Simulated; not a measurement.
# Te8Rh3, a composed functional: a self-consistent calculation at fixed positions

Program: an electronic-structure code (development build), plane waves with its own PAW datasets. The cell is a known structure type with other elements put in, at an estimated volume. It was generated, and needn't be a real material.

## Input

Lengths are in Å, energies in eV and positions fractional. Keys for the starting density, mixing and convergence are left out.

```yaml
crystal:
  lattice:
    - [4.60108151, 2.65643996, 3.66069279]
    - [-4.60108151, 2.65643996, 3.66069279]
    - [0.0, -5.31286892, 3.66069279]
  atoms:
    - { symbol: Te, position: [0.8877, 0.1167, 0.6204] }
    - { symbol: Te, position: [0.6204, 0.8877, 0.1167] }
    - { symbol: Te, position: [0.1167, 0.6204, 0.8877] }
    - { symbol: Te, position: [0.1123, 0.8833, 0.3796] }
    - { symbol: Te, position: [0.3796, 0.1123, 0.8833] }
    - { symbol: Te, position: [0.8833, 0.3796, 0.1123] }
    - { symbol: Rh, position: [0.5, 0.5, 0.0] }
    - { symbol: Rh, position: [0.0, 0.5, 0.5] }
    - { symbol: Rh, position: [0.5, 0.0, 0.5] }
    - { symbol: Te, position: [0.3816, 0.3816, 0.3816] }
    - { symbol: Te, position: [0.6184, 0.6184, 0.6184] }
kpoints:
  mp_grid: { grid: [3, 3, 3], shift: [0.5, 0.5, 0.5] }
magnetization:
  spin_polarized: false
scf:
  occupations: { method: fermi_dirac }
  lower_state_search: "off"
hamiltonian:
  pseudopotentials: { kind: paw }
  xc:
    exchange: { pbe: { weight: 1.0, kappa: 0.552, mu: 0.1938 } }
    correlation: lda
basis:
  ecutwfc: 420
```

## Result

- Free energy: -75370.9943 eV per cell, -6851.9086 eV per atom (its zero depends on the PAW datasets)
- Energy extrapolated to zero smearing: -75370.9359 eV per cell
- Valence electrons: 179
- k-points at the start of the run: 6
- Spin: not polarised

Electrons near each atom are the smooth valence density's integral over a sphere (radii in Å: Te 1.40, Rh 1.40). The spheres may overlap, only waves up to 11 Å⁻¹ are summed, and the values aren't ionic charges.

| Atom | Electrons |
|---|---|
| Te 1 | 14.22 |
| Te 2 | 14.22 |
| Te 3 | 14.22 |
| Te 4 | 14.22 |
| Te 5 | 14.22 |
| Te 6 | 14.22 |
| Rh 7 | 16.35 |
| Rh 8 | 16.35 |
| Rh 9 | 16.35 |
| Te 10 | 14.24 |
| Te 11 | 14.24 |

Long-wave Fourier components of the smooth valence density, as its integral over the cell times exp(-iG·r), in electrons:

| h k l | d, Å | Re | Im |
|---|---|---|---|
| 0 1 0 | 6.450 | -14.0 | 0.00 |
| 1 0 0 | 6.450 | -14.0 | 0.00 |
| 0 0 1 | 6.450 | -14.0 | 0.00 |
| 1 -1 0 | 4.601 | -13.3 | 0.00 |
| 0 1 -1 | 4.601 | -13.3 | 0.00 |
| 1 0 -1 | 4.601 | -13.3 | 0.00 |
| 0 1 1 | 4.522 | -13.6 | 0.00 |
| 1 0 1 | 4.522 | -13.6 | 0.00 |
| 1 1 0 | 4.522 | -13.6 | 0.00 |
| 1 -1 1 | 3.746 | 0.78 | 0.00 |
| 1 -1 -1 | 3.746 | 0.78 | 0.00 |
| 1 1 -1 | 3.746 | 0.78 | 0.00 |
| 1 1 1 | 3.661 | 4.28 | 0.00 |
| 0 2 0 | 3.225 | 42.3 | 0.00 |

This state isn't known to be the ground state.
